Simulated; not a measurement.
# Sr2GaNbO6, PBE: a self-consistent calculation at fixed positions

Program: an electronic-structure code (development build), plane waves with its own PAW datasets. The cell is a known structure type with other elements put in, then strained and with its atoms displaced. It was generated, and needn't be a real material.

## Input

Lengths are in Å, energies in eV and positions fractional. Keys for the starting density, mixing and convergence are left out.

```yaml
crystal:
  lattice:
    - [0.115664, 5.761724, -0.063528]
    - [5.706809, 0.115664, -0.076334]
    - [2.965282, 2.983672, -3.867892]
  atoms:
    - { symbol: Sr, position: [0.788402, 0.250684, 0.486882] }
    - { symbol: Sr, position: [0.23919, 0.740613, 0.496397] }
    - { symbol: Ga, position: [0.024891, 0.003428, 0.012908] }
    - { symbol: Nb, position: [0.473974, 0.507775, 0.004944] }
    - { symbol: O, position: [0.248683, 0.267472, 0.487249] }
    - { symbol: O, position: [0.758455, 0.775095, 0.440891] }
    - { symbol: O, position: [0.211258, 0.26987, 0.996161] }
    - { symbol: O, position: [0.29321, 0.769134, 0.982422] }
    - { symbol: O, position: [0.766917, 0.715196, 0.026048] }
    - { symbol: O, position: [0.740917, 0.248115, 0.98087] }
kpoints:
  mp_grid: { grid: [4, 4, 5], shift: [0.0, 0.5, 0.5] }
magnetization:
  spin_polarized: false
scf:
  occupations: { method: fermi_dirac }
  lower_state_search: "off"
hamiltonian:
  pseudopotentials: { kind: paw }
  xc: pbe
basis:
  ecutwfc: 420
```

## Result

- Free energy: -18837.7182 eV per cell, -1883.7718 eV per atom (its zero depends on the PAW datasets)
- Energy extrapolated to zero smearing: -18837.7182 eV per cell
- Valence electrons: 82
- k-points at the start of the run: 40
- Spin: not polarised

Electrons near each atom are the smooth valence density's integral over a sphere (radii in Å: Sr 1.40, Ga 1.40, Nb 1.40, O 0.95). The spheres may overlap, only waves up to 11 Å⁻¹ are summed, and the values aren't ionic charges.

| Atom | Electrons |
|---|---|
| Sr 1 | 8.07 |
| Sr 2 | 8.05 |
| Ga 3 | 13.67 |
| Nb 4 | 12.31 |
| O 5 | 5.80 |
| O 6 | 5.85 |
| O 7 | 5.78 |
| O 8 | 5.87 |
| O 9 | 5.64 |
| O 10 | 5.68 |

Long-wave Fourier components of the smooth valence density, as its integral over the cell times exp(-iG·r), in electrons:

| h k l | d, Å | Re | Im |
|---|---|---|---|
| 1 0 1 | 4.637 | 1.71 | -3.33 |
| 0 1 1 | 4.619 | 2.59 | -0.28 |
| 1 0 0 | 4.540 | 3.94 | -2.75 |
| 0 1 0 | 4.501 | 0.08 | 0.04 |
| 1 1 1 | 4.134 | 16.3 | -2.02 |
| 1 -1 0 | 3.973 | 16.1 | 3.73 |
| 0 0 1 | 3.796 | 16.8 | -3.53 |
| 2 0 1 | 2.879 | 15.0 | -0.69 |
| 0 2 1 | 2.851 | 15.1 | -1.60 |
| 1 1 2 | 2.847 | 14.8 | -3.93 |
| 1 -1 -1 | 2.749 | 13.9 | 2.82 |
| 1 1 0 | 2.748 | 13.8 | -2.28 |
| 1 -1 1 | 2.740 | 13.8 | -4.99 |
| 2 1 2 | 2.495 | -0.48 | -4.73 |

This state isn't known to be the ground state.
